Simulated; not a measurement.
# La2RuO4, r2SCAN: a self-consistent calculation at fixed positions

Program: an electronic-structure code (development build), plane waves with its own PAW datasets. The cell is a known structure type with other elements put in, at an estimated volume. It was generated, and needn't be a real material.

## Input

Lengths are in Å, energies in eV and positions fractional. Keys for the starting density, mixing and convergence are left out.

```yaml
crystal:
  lattice:
    - [0.0, 3.8536, 0.0]
    - [3.8536, 0.0, 0.0]
    - [1.9267995, 1.9267995, -6.34132645]
  atoms:
    - { symbol: La, position: [0.3526, 0.3526, 0.2948] }
    - { symbol: La, position: [0.6474, 0.6474, 0.7052] }
    - { symbol: Ru, position: [0.0, 0.0, 0.0] }
    - { symbol: O, position: [0.5, 0.0, 0.0] }
    - { symbol: O, position: [0.0, 0.5, 0.0] }
    - { symbol: O, position: [0.1625, 0.1625, 0.675] }
    - { symbol: O, position: [0.8375, 0.8375, 0.325] }
kpoints:
  mp_grid: { grid: [5, 5, 3], shift: [0.5, 0.5, 0.0] }
magnetization:
  spin_polarized: false
scf:
  occupations: { method: fermi_dirac }
  lower_state_search: "off"
hamiltonian:
  pseudopotentials: { kind: paw }
  xc: r2scan
basis:
  ecutwfc: 500
```

## Result

- Free energy: -20701.8917 eV per cell, -2957.4131 eV per atom (its zero depends on the PAW datasets)
- Energy extrapolated to zero smearing: -20701.8578 eV per cell
- Valence electrons: 62
- k-points at the start of the run: 24
- Spin: not polarised

Electrons near each atom are the smooth valence density's integral over a sphere (radii in Å: La 1.40, Ru 1.40, O 0.95). The spheres may overlap, only waves up to 11 Å⁻¹ are summed, and the values aren't ionic charges.

| Atom | Electrons |
|---|---|
| La 1 | 8.21 |
| La 2 | 8.21 |
| Ru 3 | 16.21 |
| O 4 | 5.86 |
| O 5 | 5.86 |
| O 6 | 5.69 |
| O 7 | 5.69 |

Long-wave Fourier components of the smooth valence density, as its integral over the cell times exp(-iG·r), in electrons:

| h k l | d, Å | Re | Im |
|---|---|---|---|
| 0 0 1 | 6.341 | 15.6 | 0.00 |
| 0 1 1 | 3.687 | 9.97 | 0.00 |
| 1 0 1 | 3.687 | 9.97 | 0.00 |
| 0 1 0 | 3.687 | 9.97 | 0.00 |
| 1 0 0 | 3.687 | 9.97 | 0.00 |
| 0 0 2 | 3.171 | 6.47 | 0.00 |
| 0 1 2 | 2.848 | 7.29 | 0.00 |
| 1 0 2 | 2.848 | 7.29 | 0.00 |
| 0 1 -1 | 2.848 | 7.29 | 0.00 |
| 1 0 -1 | 2.848 | 7.29 | 0.00 |
| 1 -1 0 | 2.725 | 15.5 | 0.00 |
| 1 1 1 | 2.725 | 15.5 | 0.00 |
| 1 -1 1 | 2.504 | -5.09 | 0.00 |
| 1 -1 -1 | 2.504 | -5.09 | 0.00 |

This state isn't known to be the ground state.
